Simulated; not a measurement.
# WO10Cl4P3KNi, PBE: a self-consistent calculation at fixed positions

Program: an electronic-structure code (development build), plane waves with its own PAW datasets. The cell is a stack of two films. It was generated, and needn't be a real material.

## Input

Lengths are in Å, energies in eV and positions fractional. Keys for the starting density, mixing and convergence are left out.

```yaml
crystal:
  lattice:
    - [6.326085, 0.178014, 0.062321]
    - [-1.069609, 6.428734, -0.042247]
    - [0.09564, -0.047195, 9.7317]
  atoms:
    - { symbol: W, position: [0.766806, 0.738553, 0.129961] }
    - { symbol: O, position: [0.867846, 0.6474, 0.32888] }
    - { symbol: Cl, position: [0.631141, 0.01363, 0.252788] }
    - { symbol: Cl, position: [0.46907, 0.522674, 0.179334] }
    - { symbol: Cl, position: [0.93028, 0.444535, 0.055279] }
    - { symbol: Cl, position: [0.092273, 0.928417, 0.129052] }
    - { symbol: O, position: [0.430199, 0.938396, 0.760813] }
    - { symbol: O, position: [0.491922, 0.340762, 0.621323] }
    - { symbol: O, position: [0.111555, 0.189879, 0.782393] }
    - { symbol: P, position: [0.330898, 0.721891, 0.834195] }
    - { symbol: P, position: [0.70204, 0.374465, 0.528261] }
    - { symbol: P, position: [0.973607, 0.32087, 0.756166] }
    - { symbol: O, position: [0.134681, 0.574199, 0.738267] }
    - { symbol: O, position: [0.20151, 0.755358, 0.970597] }
    - { symbol: O, position: [0.885992, 0.278278, 0.613094] }
    - { symbol: K, position: [0.152121, 0.964932, 0.538831] }
    - { symbol: O, position: [0.473893, 0.572527, 0.874829] }
    - { symbol: O, position: [0.81233, 0.592695, 0.46981] }
    - { symbol: O, position: [0.785081, 0.322404, 0.857424] }
    - { symbol: Ni, position: [0.452302, 0.255057, 0.814458] }
kpoints:
  mp_grid: { grid: [3, 3, 2], shift: [0.0, 0.0, 0.5] }
magnetization:
  spin_polarized: false
scf:
  occupations: { method: fermi_dirac }
  lower_state_search: "off"
hamiltonian:
  pseudopotentials: { kind: paw }
  xc: pbe
basis:
  ecutwfc: 420
```

## Result

- Free energy: -30015.1236 eV per cell, -1500.7562 eV per atom (its zero depends on the PAW datasets)
- Energy extrapolated to zero smearing: -30014.9500 eV per cell
- Valence electrons: 144
- k-points at the start of the run: 9
- Spin: not polarised

Electrons near each atom are the smooth valence density's integral over a sphere (radii in Å: W 1.40, O 0.95, Cl 1.28, P 1.39, K 1.40, Ni 1.38). The spheres may overlap, only waves up to 11 Å⁻¹ are summed, and the values aren't ionic charges.

| Atom | Electrons |
|---|---|
| W 1 | 12.30 |
| O 2 | 5.60 |
| Cl 3 | 6.20 |
| Cl 4 | 6.26 |
| Cl 5 | 6.19 |
| Cl 6 | 6.26 |
| O 7 | 5.73 |
| O 8 | 5.75 |
| O 9 | 6.12 |
| P 10 | 8.58 |
| P 11 | 7.24 |
| P 12 | 10.07 |
| O 13 | 5.76 |
| O 14 | 5.79 |
| O 15 | 6.06 |
| K 16 | 7.79 |
| O 17 | 5.88 |
| O 18 | 5.85 |
| O 19 | 5.83 |
| Ni 20 | 17.31 |

Long-wave Fourier components of the smooth valence density, as its integral over the cell times exp(-iG·r), in electrons:

| h k l | d, Å | Re | Im |
|---|---|---|---|
| 0 0 1 | 9.730 | 16.7 | 26.9 |
| 0 1 0 | 6.456 | -16.4 | -4.99 |
| 1 0 0 | 6.269 | -4.40 | 5.52 |
| 0 1 -1 | 5.405 | -41.5 | 14.3 |
| 0 1 1 | 5.354 | 32.6 | 4.08 |
| 1 0 1 | 5.313 | 19.3 | -19.5 |
| 1 0 -1 | 5.227 | -33.8 | 6.94 |
| 0 0 2 | 4.865 | -21.2 | -2.61 |
| 1 -1 0 | 4.839 | 0.06 | -28.1 |
| 1 -1 1 | 4.370 | 3.03 | -7.49 |
| 1 -1 -1 | 4.296 | -1.61 | 22.4 |
| 1 1 0 | 4.220 | 2.25 | -3.14 |
| 0 1 -2 | 3.905 | -12.3 | 19.1 |
| 1 1 1 | 3.879 | 2.06 | 17.9 |

This state isn't known to be the ground state.
